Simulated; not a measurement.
# Sm2Co4, PBEsol +U with spin-orbit coupling: a self-consistent calculation at fixed positions

Program: an electronic-structure code (development build), plane waves with its own PAW datasets. The cell is a known structure type with other elements put in, at an estimated volume. It was generated, and needn't be a real material.

## Input

Lengths are in Å, energies in eV and positions fractional. Keys for the starting density, mixing and convergence are left out.

```yaml
crystal:
  lattice:
    - [0.0, 3.818771, 3.818771]
    - [3.818771, 0.0, 3.818771]
    - [3.818771, 3.818771, 0.0]
  atoms:
    - { symbol: Sm, position: [0.0, 0.0, 0.0] }
    - { symbol: Sm, position: [0.25, 0.25, 0.25] }
    - { symbol: Co, position: [0.625, 0.625, 0.625] }
    - { symbol: Co, position: [0.125, 0.625, 0.625] }
    - { symbol: Co, position: [0.625, 0.625, 0.125] }
    - { symbol: Co, position: [0.625, 0.125, 0.625] }
kpoints:
  mp_grid: { grid: [4, 4, 4], shift: [0.0, 0.0, 0.0] }
magnetization:
  noncollinear: true
  spin_orbit: true
scf:
  occupations: { method: fermi_dirac }
hamiltonian:
  pseudopotentials: { kind: paw_fr }
  xc: pbesol
  hubbard:
    projectors: all-electron-ortho-atomic
    sites: [{ species: Co, l: d, u: 3.97, j: 0.53 }]
basis:
  ecutwfc: 420
```

## Result

- Free energy: -36660.0383 eV per cell, -6110.0064 eV per atom (its zero depends on the PAW datasets)
- Energy extrapolated to zero smearing: -36659.6315 eV per cell
- Valence electrons: 100
- k-points at the start of the run: 36 (the crystal's symmetry wasn't imposed)
- Spin: spinor wavefunctions, with every site's spin moment under 0.01 μB

Electrons near each atom are the smooth valence density's integral over a sphere (radii in Å: Sm 1.40, Co 1.39). The spheres may overlap, only waves up to 11 Å⁻¹ are summed, and the values aren't ionic charges.

| Atom | Electrons |
|---|---|
| Sm 1 | 13.80 |
| Sm 2 | 13.80 |
| Co 3 | 16.43 |
| Co 4 | 16.45 |
| Co 5 | 16.43 |
| Co 6 | 16.45 |

Eigenvalues of the Hubbard occupation matrices (spin and orbital together):

- Co 3 3d: 0.33 0.33 0.87 0.87 0.90 0.90 0.91 0.91 0.93 0.93
- Co 4 3d: 0.44 0.44 0.84 0.84 0.87 0.87 0.90 0.90 0.92 0.92
- Co 5 3d: 0.33 0.33 0.87 0.87 0.90 0.90 0.91 0.91 0.93 0.93
- Co 6 3d: 0.41 0.41 0.84 0.84 0.86 0.86 0.91 0.91 0.93 0.93

Long-wave Fourier components of the smooth valence density, as its integral over the cell times exp(-iG·r), in electrons:

| h k l | d, Å | Re | Im |
|---|---|---|---|
| 0 0 1 | 4.410 | -9.19 | 9.19 |
| 0 1 0 | 4.410 | -9.17 | 9.17 |
| 1 0 0 | 4.410 | -9.15 | 9.15 |
| 1 1 1 | 4.410 | -9.19 | -9.19 |
| 1 1 0 | 3.819 | 0.00 | 0.03 |
| 0 1 -1 | 2.700 | 15.4 | 0.00 |
| 1 0 -1 | 2.700 | 15.4 | 0.00 |
| 1 1 2 | 2.700 | 15.4 | 0.00 |
| 1 2 1 | 2.700 | 15.4 | 0.00 |
| 1 -1 0 | 2.700 | 15.4 | 0.00 |
| 2 1 1 | 2.700 | 15.4 | 0.00 |
| 0 1 2 | 2.303 | 21.5 | 21.5 |
| 0 2 1 | 2.303 | 21.5 | 21.5 |
| 1 0 2 | 2.303 | 21.5 | 21.5 |

A later search on this cell and these settings reached a state 1894 meV per atom lower, so the state above isn't the ground state. An open f shell has many self-consistent states, and a run often ends in a higher one.
